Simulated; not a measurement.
# HoS2Rb, PBE: a self-consistent calculation at fixed positions

Program: an electronic-structure code (development build), plane waves with its own PAW datasets. The cell is strained, with displaced atoms. It was generated, and needn't be a real material.

## Input

Lengths are in Å, energies in eV and positions fractional. Keys for the starting density, mixing and convergence are left out.

```yaml
crystal:
  lattice:
    - [2.112542, 3.592775, -0.0144]
    - [-2.052832, 3.558301, -0.03004]
    - [0.009598, -2.432087, 7.853759]
  atoms:
    - { symbol: Ho, position: [0.528081, 0.505235, 0.496453], spin: 4, spin_axis: [1.0, 0.0, 0.0] }
    - { symbol: S, position: [0.164847, 0.213467, 0.691568] }
    - { symbol: S, position: [0.775843, 0.845573, 0.317634] }
    - { symbol: Rb, position: [0.949834, 0.982553, 0.043946] }
kpoints:
  mp_grid: { grid: [5, 5, 3], shift: [0.0, 0.0, 0.0] }
magnetization:
  noncollinear: true
  spin_orbit: false
  spin_spiral: { q: [0.5, 0.0, 0.0] }
scf:
  occupations: { method: fermi_dirac }
hamiltonian:
  pseudopotentials: { kind: paw }
  xc: pbe
basis:
  ecutwfc: 420
```

## Result

- Free energy: -16397.1109 eV per cell, -4099.2777 eV per atom (its zero depends on the PAW datasets)
- Energy extrapolated to zero smearing: -16397.0999 eV per cell
- Valence electrons: 42
- k-points at the start of the run: 38
- Spin: spinor wavefunctions

Electrons near each atom are the smooth valence density's integral over a sphere (radii in Å: Ho 1.40, S 1.32, Rb 1.40). The spheres may overlap, only waves up to 11 Å⁻¹ are summed, and the values aren't ionic charges. The spin moments are the program's own, under a smooth weight round each atom that overlaps its neighbours', so an atom can show some of a neighbour's spin and they needn't add up to the total. Each is in the spiral's frame at its atom.

| Atom | Electrons | Spin moment (x, y, z), μB |
|---|---|---|
| Ho 1 | 18.80 | 3.67, 0.00, 0.00 |
| S 2 | 5.32 | 0.00, 0.00, 0.00 |
| S 3 | 5.43 | 0.01, -0.01, 0.00 |
| Rb 4 | 7.49 | 0.00, 0.00, 0.00 |

Long-wave Fourier components of the smooth valence density, as its integral over the cell times exp(-iG·r), in electrons:

| h k l | d, Å | Re | Im |
|---|---|---|---|
| 0 0 1 | 7.838 | -16.0 | -2.38 |
| 0 0 2 | 3.919 | 14.8 | -1.85 |
| 1 0 0 | 3.583 | -7.47 | 4.70 |
| 1 1 -1 | 3.541 | -13.1 | 6.56 |
| 0 1 0 | 3.526 | -7.03 | 0.53 |
| 1 0 -1 | 3.464 | 11.9 | -1.62 |
| 0 1 -1 | 3.431 | 12.5 | 2.10 |
| 1 1 0 | 3.409 | 13.9 | -1.03 |
| 1 0 1 | 3.086 | 22.0 | -1.27 |
| 1 1 -2 | 3.072 | 21.3 | 0.41 |
| 0 1 1 | 3.036 | 21.4 | -1.66 |
| 1 0 -2 | 2.871 | -8.12 | 6.38 |
| 0 1 -2 | 2.863 | -8.10 | 3.13 |
| 1 1 1 | 2.829 | -4.50 | 2.90 |

This state isn't known to be the ground state. An open f shell has many self-consistent states, and a run often ends in a higher one.
